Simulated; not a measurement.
# TiN2P2, PBE with spin-orbit coupling: a self-consistent calculation at fixed positions

Program: an electronic-structure code (development build), plane waves with its own PAW datasets. The cell is a known structure type with other elements put in, at an estimated volume. It was generated, and needn't be a real material.

## Input

Lengths are in Å, energies in eV and positions fractional. Keys for the starting density, mixing and convergence are left out.

```yaml
crystal:
  lattice:
    - [-3.59289796, 0.0, 0.0]
    - [0.0, -3.71904114, 3.71904114]
    - [0.0, 3.71904114, 3.71904114]
  atoms:
    - { symbol: Ti, position: [0.0, 0.0, 0.0], spin: 1, spin_axis: [0.7201, -0.22354, 0.65687] }
    - { symbol: "N", position: [0.0, 0.75, 0.25] }
    - { symbol: "N", position: [0.0, 0.25, 0.75] }
    - { symbol: P, position: [0.5, 0.233, 0.233] }
    - { symbol: P, position: [0.5, 0.767, 0.767] }
kpoints:
  mp_grid: { grid: [5, 4, 4], shift: [0.0, 0.0, 0.0] }
magnetization:
  noncollinear: true
  spin_orbit: true
scf:
  occupations: { method: fermi_dirac }
hamiltonian:
  pseudopotentials: { kind: paw_fr }
  xc: pbe
basis:
  ecutwfc: 420
```

## Result

- Free energy: -4770.8317 eV per cell, -954.1663 eV per atom (its zero depends on the PAW datasets)
- Energy extrapolated to zero smearing: -4770.7727 eV per cell
- Valence electrons: 32
- k-points at the start of the run: 42
- Spin: spinor wavefunctions
- Total spin moment of the cell: about (0.9, 1.2, -0.3) μB

Electrons near each atom are the smooth valence density's integral over a sphere (radii in Å: Ti 1.40, N 1.02, P 1.39). The spheres may overlap, only waves up to 11 Å⁻¹ are summed, and the values aren't ionic charges. The spin moments are the program's own, under a smooth weight round each atom that overlaps its neighbours', so an atom can show some of a neighbour's spin and they needn't add up to the total.

| Atom | Electrons | Spin moment (x, y, z), μB |
|---|---|---|
| Ti 1 | 11.84 | 0.05, 0.07, -0.02 |
| N 2 | 4.40 | 0.47, 0.65, -0.15 |
| N 3 | 4.40 | 0.47, 0.65, -0.15 |
| P 4 | 3.96 | -0.06, -0.08, 0.02 |
| P 5 | 3.96 | -0.06, -0.08, 0.02 |

Long-wave Fourier components of the smooth valence density, as its integral over the cell times exp(-iG·r), in electrons:

| h k l | d, Å | Re | Im |
|---|---|---|---|
| 0 0 1 | 5.260 | 10.6 | 0.00 |
| 0 1 0 | 5.260 | 10.6 | 0.00 |
| 0 1 1 | 3.719 | 11.5 | 0.00 |
| 0 1 -1 | 3.719 | 5.78 | 0.00 |
| 1 0 0 | 3.593 | 11.3 | 0.00 |
| 1 0 1 | 2.967 | 6.83 | 0.00 |
| 1 0 -1 | 2.967 | 6.83 | 0.00 |
| 1 1 0 | 2.967 | 6.83 | 0.00 |
| 1 -1 0 | 2.967 | 6.83 | 0.00 |
| 0 0 2 | 2.630 | -1.55 | 0.00 |
| 0 2 0 | 2.630 | -1.55 | 0.00 |
| 1 1 1 | 2.584 | 14.0 | 0.00 |
| 1 1 -1 | 2.584 | -1.50 | 0.00 |
| 1 -1 1 | 2.584 | -1.50 | 0.00 |

This state isn't known to be the ground state.
